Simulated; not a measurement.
# Ho2Ge4B2Li, PBE +U: a self-consistent calculation at fixed positions

Program: an electronic-structure code (development build), plane waves with its own PAW datasets. The cell is a known structure type with other elements put in, at an estimated volume. It was generated, and needn't be a real material.

## Input

Lengths are in Å, energies in eV and positions fractional. Keys for the starting density, mixing and convergence are left out.

```yaml
crystal:
  lattice:
    - [3.93818512, 0.0, 0.0]
    - [1.96909306, -10.00522525, 0.0]
    - [0.0, 0.0, -4.15113767]
  atoms:
    - { symbol: Ho, position: [0.16537, 0.66926, 0.0], spin: 4.0 }
    - { symbol: Ho, position: [0.83463, 0.33074, 0.0], spin: -4.0 }
    - { symbol: Ge, position: [0.05651, 0.88698, 0.5], spin: 0.0 }
    - { symbol: Ge, position: [0.94349, 0.11302, 0.5], spin: 0.0 }
    - { symbol: Ge, position: [0.4433, 0.1134, 0.0], spin: 0.0 }
    - { symbol: Ge, position: [0.5567, 0.8866, 0.0], spin: 0.0 }
    - { symbol: B, position: [0.28647, 0.42706, 0.5], spin: 0.0 }
    - { symbol: B, position: [0.71353, 0.57294, 0.5], spin: 0.0 }
    - { symbol: Li, position: [0.0, 0.0, 0.0], spin: 0.0 }
kpoints:
  mp_grid: { grid: [5, 2, 4], shift: [0.0, 0.5, 0.0] }
magnetization:
  spin_polarized: true
scf:
  occupations: { method: fermi_dirac }
hamiltonian:
  pseudopotentials: { kind: paw }
  xc: pbe
  hubbard:
    projectors: all-electron-ortho-atomic
    sites: [{ species: Ho, l: f, u_eff: 5.0 }]
basis:
  ecutwfc: 420
```

## Result

- Free energy: -40330.6977 eV per cell, -4481.1886 eV per atom (its zero depends on the PAW datasets)
- Energy extrapolated to zero smearing: -40330.6229 eV per cell
- Valence electrons: 107
- k-points at the start of the run: 20 (the crystal's symmetry wasn't imposed)
- Spin: collinear
- Total spin moment of the cell: about 0.0 μB

Electrons near each atom are the smooth valence density's integral over a sphere (radii in Å: Ho 1.40, Ge 1.40, B 1.15, Li 1.40). The spheres may overlap, only waves up to 11 Å⁻¹ are summed, and the values aren't ionic charges. The spin moments are the program's own, from other spheres that don't overlap.

| Atom | Electrons | Spin moment, μB |
|---|---|---|
| Ho 1 | 18.66 | 4.02 |
| Ho 2 | 18.66 | -4.02 |
| Ge 3 | 13.10 | 0.00 |
| Ge 4 | 13.10 | 0.00 |
| Ge 5 | 13.15 | 0.00 |
| Ge 6 | 13.15 | 0.00 |
| B 7 | 2.18 | 0.01 |
| B 8 | 2.18 | -0.01 |
| Li 9 | 4.13 | 0.00 |

Long-wave Fourier components of the smooth valence density, as its integral over the cell times exp(-iG·r), in electrons:

| h k l | d, Å | Re | Im |
|---|---|---|---|
| 0 1 0 | 10.005 | 19.1 | 0.00 |
| 0 2 0 | 5.003 | -6.10 | 0.00 |
| 0 0 1 | 4.151 | 30.5 | 0.00 |
| 1 1 0 | 3.864 | 17.1 | 0.00 |
| 1 0 0 | 3.864 | 17.1 | 0.00 |
| 0 1 1 | 3.834 | -9.53 | 0.00 |
| 0 1 -1 | 3.834 | -9.53 | 0.00 |
| 1 2 0 | 3.391 | -24.6 | 0.00 |
| 1 -1 0 | 3.391 | -24.6 | 0.00 |
| 0 3 0 | 3.335 | 8.08 | 0.00 |
| 0 2 1 | 3.195 | -14.5 | 0.00 |
| 0 2 -1 | 3.195 | -14.5 | 0.00 |
| 1 1 1 | 2.828 | -19.7 | 0.00 |
| 1 1 -1 | 2.828 | -19.7 | 0.00 |

This state isn't known to be the ground state. An open f shell has many self-consistent states, and a run often ends in a higher one.
